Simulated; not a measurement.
# Ge6Be2Cs2, LDA: a self-consistent calculation at fixed positions

Program: an electronic-structure code (development build), plane waves with its own PAW datasets. The cell is a known structure type with other elements put in, then strained and with its atoms displaced. It was generated, and needn't be a real material.

## Input

Lengths are in Å, energies in eV and positions fractional. Keys for the starting density, mixing and convergence are left out.

```yaml
crystal:
  lattice:
    - [3.318587, 5.845912, 0.048144]
    - [-3.381622, 5.882305, 0.007756]
    - [0.034629, 0.027672, 5.742728]
  atoms:
    - { symbol: Ge, position: [0.173086, 0.661708, 0.272119] }
    - { symbol: Ge, position: [0.322916, 0.836467, 0.753814] }
    - { symbol: Ge, position: [0.146432, 0.172963, 0.249945] }
    - { symbol: Ge, position: [0.853016, 0.311733, 0.770044] }
    - { symbol: Ge, position: [0.673178, 0.156871, 0.272409] }
    - { symbol: Ge, position: [0.85673, 0.838252, 0.793786] }
    - { symbol: Be, position: [0.030929, 0.966516, 0.999369] }
    - { symbol: Be, position: [0.990536, 0.001283, 0.498393] }
    - { symbol: Cs, position: [0.325087, 0.337133, 0.768077] }
    - { symbol: Cs, position: [0.661658, 0.67814, 0.24711] }
kpoints:
  mp_grid: { grid: [3, 3, 3], shift: [0.0, 0.0, 0.5] }
magnetization:
  spin_polarized: false
scf:
  occupations: { method: fermi_dirac }
  lower_state_search: "off"
hamiltonian:
  pseudopotentials: { kind: paw }
  xc: lda
basis:
  ecutwfc: 420
```

## Result

- Free energy: -36477.1662 eV per cell, -3647.7166 eV per atom (its zero depends on the PAW datasets)
- Energy extrapolated to zero smearing: -36477.1132 eV per cell
- Valence electrons: 106
- k-points at the start of the run: 14
- Spin: not polarised

Electrons near each atom are the smooth valence density's integral over a sphere (radii in Å: Ge 1.40, Be 1.31, Cs 1.40). The spheres may overlap, only waves up to 11 Å⁻¹ are summed, and the values aren't ionic charges.

| Atom | Electrons |
|---|---|
| Ge 1 | 12.74 |
| Ge 2 | 12.80 |
| Ge 3 | 12.71 |
| Ge 4 | 12.73 |
| Ge 5 | 12.72 |
| Ge 6 | 12.82 |
| Be 7 | 2.27 |
| Be 8 | 2.12 |
| Cs 9 | 6.74 |
| Cs 10 | 6.73 |

Long-wave Fourier components of the smooth valence density, as its integral over the cell times exp(-iG·r), in electrons:

| h k l | d, Å | Re | Im |
|---|---|---|---|
| 1 1 0 | 5.864 | 12.0 | 1.01 |
| 0 1 0 | 5.845 | 11.1 | -0.47 |
| 1 0 0 | 5.790 | 13.8 | -1.84 |
| 0 0 1 | 5.742 | 2.63 | -0.38 |
| 1 1 1 | 4.123 | 7.74 | 0.95 |
| 1 0 1 | 4.109 | -5.49 | 4.57 |
| 0 1 -1 | 4.108 | 10.6 | -0.05 |
| 0 1 1 | 4.084 | -8.97 | 2.73 |
| 1 1 -1 | 4.083 | -11.8 | -2.80 |
| 1 0 -1 | 4.046 | 10.2 | 0.53 |
| 1 2 0 | 3.393 | -11.4 | 0.84 |
| 2 1 0 | 3.361 | -11.0 | -1.29 |
| 1 -1 0 | 3.350 | -11.5 | 4.43 |
| 2 2 0 | 2.932 | -33.1 | 0.69 |

This state isn't known to be the ground state.
